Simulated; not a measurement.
# Cu2Al2O4, r2SCAN +U: a self-consistent calculation at fixed positions

Program: an electronic-structure code (development build), plane waves with its own PAW datasets. The cell matches entry 1531583 of the Crystallography Open Database, at 0.996 times its volume per atom.

## Input

Lengths are in Å, energies in eV and positions fractional. Keys for the starting density, mixing and convergence are left out.

```yaml
crystal:
  lattice:
    - [2.81482293, 0.0, 0.0]
    - [-1.40741147, 2.43771255, 0.0]
    - [0.0, 0.0, 11.25599663]
  atoms:
    - { symbol: Cu, position: [0.3333, 0.6667, 0.25] }
    - { symbol: Cu, position: [0.6666, 0.3333, 0.75] }
    - { symbol: Al, position: [0.0, 0.0, 0.0] }
    - { symbol: Al, position: [0.0, 0.0, 0.5] }
    - { symbol: O, position: [0.3333, 0.6667, 0.0843] }
    - { symbol: O, position: [0.6666, 0.3333, 0.5843] }
    - { symbol: O, position: [0.3333, 0.6667, 0.4157] }
    - { symbol: O, position: [0.6667, 0.3334, 0.9157] }
kpoints:
  mp_grid: { grid: [7, 7, 2], shift: [0.0, 0.0, 0.5] }
magnetization:
  spin_polarized: true
scf:
  occupations: { method: fermi_dirac }
hamiltonian:
  pseudopotentials: { kind: paw }
  xc: r2scan
  hubbard: { projectors: atomic, sites: [{ species: Cu, l: d, u_eff: 5.03 }] }
basis:
  ecutwfc: 500
```

## Result

- Free energy: -16624.5664 eV per cell, -2078.0708 eV per atom (its zero depends on the PAW datasets)
- Energy extrapolated to zero smearing: -16624.5664 eV per cell
- Valence electrons: 68
- k-points at the start of the run: 49
- Spin: collinear, with every site's spin moment under 0.01 μB

Electrons near each atom are the smooth valence density's integral over a sphere (radii in Å: Cu 1.40, Al 1.40, O 0.95). The spheres may overlap, only waves up to 11 Å⁻¹ are summed, and the values aren't ionic charges.

| Atom | Electrons |
|---|---|
| Cu 1 | 18.98 |
| Cu 2 | 18.98 |
| Al 3 | 4.22 |
| Al 4 | 4.22 |
| O 5 | 5.93 |
| O 6 | 5.93 |
| O 7 | 5.93 |
| O 8 | 5.93 |

Long-wave Fourier components of the smooth valence density, as its integral over the cell times exp(-iG·r), in electrons:

| h k l | d, Å | Re | Im |
|---|---|---|---|
| 0 0 2 | 5.628 | -20.3 | 0.00 |
| 0 0 4 | 2.814 | 20.1 | 0.00 |
| 0 1 0 | 2.438 | -20.6 | 0.00 |
| 1 -1 0 | 2.438 | -20.6 | -0.01 |
| 1 0 0 | 2.438 | -20.6 | -0.01 |
| 0 1 1 | 2.382 | 29.0 | 0.00 |
| 0 1 -1 | 2.382 | -29.0 | 0.00 |
| 1 -1 1 | 2.382 | 29.0 | 0.01 |
| 1 -1 -1 | 2.382 | -29.0 | -0.01 |
| 1 0 1 | 2.382 | -29.0 | -0.01 |
| 1 0 -1 | 2.382 | 29.0 | 0.01 |
| 0 1 2 | 2.237 | 8.95 | 0.00 |
| 0 1 -2 | 2.237 | 8.95 | 0.00 |
| 1 -1 2 | 2.237 | 8.95 | 0.00 |

This state isn't known to be the ground state.
